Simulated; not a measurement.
# Se4I4As4S, r2SCAN: a self-consistent calculation at fixed positions

Program: an electronic-structure code (development build), plane waves with its own PAW datasets. The cell is a crystal's, with a point defect. It was generated, and needn't be a real material.

## Input

Lengths are in Å, energies in eV and positions fractional. Keys for the starting density, mixing and convergence are left out.

```yaml
crystal:
  lattice:
    - [9.33447, 0.166154, 0.013845]
    - [0.078744, 4.267247, 0.010713]
    - [-0.681445, 0.012539, 10.357786]
  atoms:
    - { symbol: Se, position: [0.099994, 0.039423, 0.176454] }
    - { symbol: Se, position: [0.396777, 0.579389, 0.309354] }
    - { symbol: Se, position: [0.92821, 0.003048, 0.831761] }
    - { symbol: Se, position: [0.63007, 0.437581, 0.674943] }
    - { symbol: I, position: [0.255212, 0.50447, 0.901273] }
    - { symbol: I, position: [0.22576, 0.010262, 0.573011] }
    - { symbol: I, position: [0.737028, 0.467706, 0.082063] }
    - { symbol: I, position: [0.786646, 0.012002, 0.409435] }
    - { symbol: As, position: [0.362703, 0.106867, 0.137335] }
    - { symbol: As, position: [0.148048, 0.549194, 0.365607] }
    - { symbol: As, position: [0.623131, 0.816715, 0.857721] }
    - { symbol: As, position: [0.848132, 0.366014, 0.663126] }
    - { symbol: S, position: [0.992309, 0.534491, 0.983013] }
kpoints:
  mp_grid: { grid: [2, 4, 2], shift: [0.5, 0.5, 0.5] }
magnetization:
  spin_polarized: false
scf:
  occupations: { method: methfessel_paxton, width: 0.062 }
  lower_state_search: "off"
hamiltonian:
  pseudopotentials: { kind: paw }
  xc: r2scan
basis:
  ecutwfc: 500
```

## Result

- Free energy: -72385.3579 eV per cell, -5568.1045 eV per atom (its zero depends on the PAW datasets)
- Energy extrapolated to zero smearing: -72385.3584 eV per cell
- Valence electrons: 198
- k-points at the start of the run: 8
- Spin: not polarised

Electrons near each atom are the smooth valence density's integral over a sphere (radii in Å: Se 1.40, I 1.40, As 1.40, S 1.32). The spheres may overlap, only waves up to 11 Å⁻¹ are summed, and the values aren't ionic charges.

| Atom | Electrons |
|---|---|
| Se 1 | 14.79 |
| Se 2 | 14.87 |
| Se 3 | 14.89 |
| Se 4 | 15.28 |
| I 5 | 14.99 |
| I 6 | 15.00 |
| I 7 | 15.00 |
| I 8 | 15.00 |
| As 9 | 13.60 |
| As 10 | 13.63 |
| As 11 | 13.63 |
| As 12 | 14.26 |
| S 13 | 5.15 |

Long-wave Fourier components of the smooth valence density, as its integral over the cell times exp(-iG·r), in electrons:

| h k l | d, Å | Re | Im |
|---|---|---|---|
| 0 0 1 | 10.359 | 7.67 | 1.33 |
| 1 0 0 | 9.310 | 10.6 | -1.02 |
| 1 0 -1 | 7.157 | 31.2 | -2.26 |
| 1 0 1 | 6.713 | -35.1 | 2.98 |
| 0 0 2 | 5.179 | -15.2 | 4.01 |
| 2 0 0 | 4.655 | -41.0 | -1.93 |
| 1 0 -2 | 4.655 | 0.61 | -6.43 |
| 1 0 2 | 4.407 | 9.68 | 2.70 |
| 2 0 -1 | 4.352 | 4.90 | 0.38 |
| 0 1 0 | 4.265 | -6.32 | -7.08 |
| 2 0 1 | 4.148 | 17.4 | 0.82 |
| 0 1 1 | 3.951 | -2.36 | -1.32 |
| 0 1 -1 | 3.937 | -6.29 | 7.26 |
| 1 1 0 | 3.932 | 25.4 | -13.9 |

This state isn't known to be the ground state.
